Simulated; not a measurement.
# FeSnAg2S4, ωPBEh: a self-consistent calculation at fixed positions

Program: an electronic-structure code (development build), plane waves with its own PAW datasets. The cell is strained, with displaced atoms. It was generated, and needn't be a real material.

## Input

Lengths are in Å, energies in eV and positions fractional. Keys for the starting density, mixing and convergence are left out.

```yaml
crystal:
  lattice:
    - [0.008832, 5.588514, -0.007858]
    - [5.583184, 0.008832, 0.012447]
    - [2.784125, 2.806175, -5.318705]
  atoms:
    - { symbol: Fe, position: [0.973794, 0.004535, 0.013758] }
    - { symbol: Sn, position: [0.509179, 0.471074, 0.992255] }
    - { symbol: Ag, position: [0.249387, 0.767157, 0.501209] }
    - { symbol: Ag, position: [0.768822, 0.232356, 0.50983] }
    - { symbol: S, position: [0.35173, 0.403428, 0.745489] }
    - { symbol: S, position: [0.629581, 0.157972, 0.234626] }
    - { symbol: S, position: [0.876052, 0.860436, 0.788412] }
    - { symbol: S, position: [0.201406, 0.637161, 0.214621] }
kpoints:
  mp_grid: { grid: [2, 2, 2], shift: [0, 0, 0] }
magnetization:
  spin_polarized: false
scf:
  occupations: { method: fermi_dirac }
hamiltonian:
  pseudopotentials: { kind: paw }
  xc: wpbeh
basis:
  ecutwfc: 420
```

## Result

The hybrid ran on the mesh above. Its free energy and density were then corrected to a 4×4×4 mesh, by adding the change that a PBE run showed between the two meshes.

- Free energy: -29299.0337 eV per cell, -3662.3792 eV per atom (its zero depends on the PAW datasets)
- Valence electrons: 92
- k-points at the start of the run: 8
- Spin: not polarised

Electrons near each atom are the smooth valence density's integral over a sphere (radii in Å: Fe 1.40, Sn 1.40, Ag 1.40, S 1.32). The spheres may overlap, only waves up to 11 Å⁻¹ are summed, and the values aren't ionic charges.

| Atom | Electrons |
|---|---|
| Fe 1 | 15.43 |
| Sn 2 | 12.75 |
| Ag 3 | 18.41 |
| Ag 4 | 18.14 |
| S 5 | 5.56 |
| S 6 | 5.73 |
| S 7 | 5.60 |
| S 8 | 5.56 |

Long-wave Fourier components of the smooth valence density, as its integral over the cell times exp(-iG·r), in electrons:

| h k l | d, Å | Re | Im |
|---|---|---|---|
| 0 0 1 | 5.321 | -5.09 | 0.52 |
| 1 0 1 | 4.954 | 0.41 | 3.87 |
| 0 1 0 | 4.953 | 5.26 | -1.85 |
| 1 0 0 | 4.942 | 3.46 | 1.27 |
| 0 1 1 | 4.935 | -0.40 | -3.04 |
| 1 1 1 | 3.956 | -7.30 | 3.87 |
| 1 -1 0 | 3.943 | -7.09 | 3.57 |
| 1 1 0 | 3.176 | 48.4 | 12.3 |
| 1 -1 1 | 3.176 | 45.3 | 8.46 |
| 1 1 2 | 3.173 | 44.6 | -13.3 |
| 1 -1 -1 | 3.160 | 45.0 | -10.6 |
| 0 1 -1 | 3.000 | 0.87 | 0.36 |
| 1 0 2 | 2.999 | 5.57 | 1.22 |
| 1 0 -1 | 2.991 | 2.86 | 2.49 |

This state isn't known to be the ground state.
